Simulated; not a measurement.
# FeAlF5, PBE with spin-orbit coupling: a self-consistent calculation at fixed positions

Program: an electronic-structure code (development build), plane waves with its own PAW datasets. The cell is strained, with displaced atoms. It was generated, and needn't be a real material.

## Input

Lengths are in Å, energies in eV and positions fractional. Keys for the starting density, mixing and convergence are left out.

```yaml
crystal:
  lattice:
    - [-0.037411, -0.020593, 3.656028]
    - [3.766551, -3.282321, 1.806905]
    - [3.754331, 3.222881, -1.885031]
  atoms:
    - { symbol: Fe, position: [0.993658, 0.020994, 0.023858], spin: 4, spin_axis: [0.70905, 0.60868, -0.35601] }
    - { symbol: Al, position: [0.010621, 0.508, 0.490169] }
    - { symbol: F, position: [0.005713, 0.742184, 0.724606] }
    - { symbol: F, position: [0.020629, 0.25859, 0.260429] }
    - { symbol: F, position: [0.460945, 0.517073, 0.47228] }
    - { symbol: F, position: [0.726884, 0.784869, 0.201679] }
    - { symbol: F, position: [0.331427, 0.21647, 0.774674] }
kpoints:
  mp_grid: { grid: [6, 4, 4], shift: [0.5, 0.5, 0.0] }
magnetization:
  noncollinear: true
  spin_orbit: true
scf:
  occupations: { method: fermi_dirac }
hamiltonian:
  pseudopotentials: { kind: paw_fr }
  xc: pbe
basis:
  ecutwfc: 420
```

## Result

- Free energy: -9065.2652 eV per cell, -1295.0379 eV per atom (its zero depends on the PAW datasets)
- Energy extrapolated to zero smearing: -9065.2492 eV per cell
- Valence electrons: 54
- k-points at the start of the run: 96
- Spin: spinor wavefunctions
- Total spin moment of the cell: about (4.0, 0.0, 0.2) μB

Electrons near each atom are the smooth valence density's integral over a sphere (radii in Å: Fe 1.40, Al 1.40, F 0.96). The spheres may overlap, only waves up to 11 Å⁻¹ are summed, and the values aren't ionic charges. The spin moments are the program's own, under a smooth weight round each atom that overlaps its neighbours', so an atom can show some of a neighbour's spin and they needn't add up to the total.

| Atom | Electrons | Spin moment (x, y, z), μB |
|---|---|---|
| Fe 1 | 15.32 | 3.47, 0.00, 0.17 |
| Al 2 | 4.61 | 0.03, 0.00, 0.00 |
| F 3 | 6.76 | 0.10, 0.00, 0.01 |
| F 4 | 6.82 | 0.40, 0.00, 0.02 |
| F 5 | 6.83 | 0.01, 0.00, 0.00 |
| F 6 | 6.75 | 0.14, 0.00, 0.01 |
| F 7 | 6.74 | 0.14, 0.00, 0.01 |

Long-wave Fourier components of the smooth valence density, as its integral over the cell times exp(-iG·r), in electrons:

| h k l | d, Å | Re | Im |
|---|---|---|---|
| 0 1 0 | 4.949 | 7.78 | -0.97 |
| 0 0 1 | 4.872 | 7.18 | -3.00 |
| 0 1 1 | 3.760 | 18.9 | -2.79 |
| 1 0 -1 | 3.314 | 4.96 | 5.77 |
| 1 1 0 | 3.261 | 4.54 | 2.07 |
| 0 1 -1 | 3.242 | 18.7 | -1.20 |
| 1 1 -1 | 3.200 | 16.4 | -0.41 |
| 1 0 0 | 3.169 | 14.2 | -1.26 |
| 0 2 0 | 2.474 | -3.96 | -3.59 |
| 1 -1 -1 | 2.454 | -7.58 | 4.28 |
| 1 0 -2 | 2.449 | -5.81 | 5.90 |
| 0 0 2 | 2.436 | -3.72 | -3.48 |
| 1 2 0 | 2.424 | -5.38 | -1.46 |
| 1 1 1 | 2.393 | -7.28 | -3.20 |

This state isn't known to be the ground state.
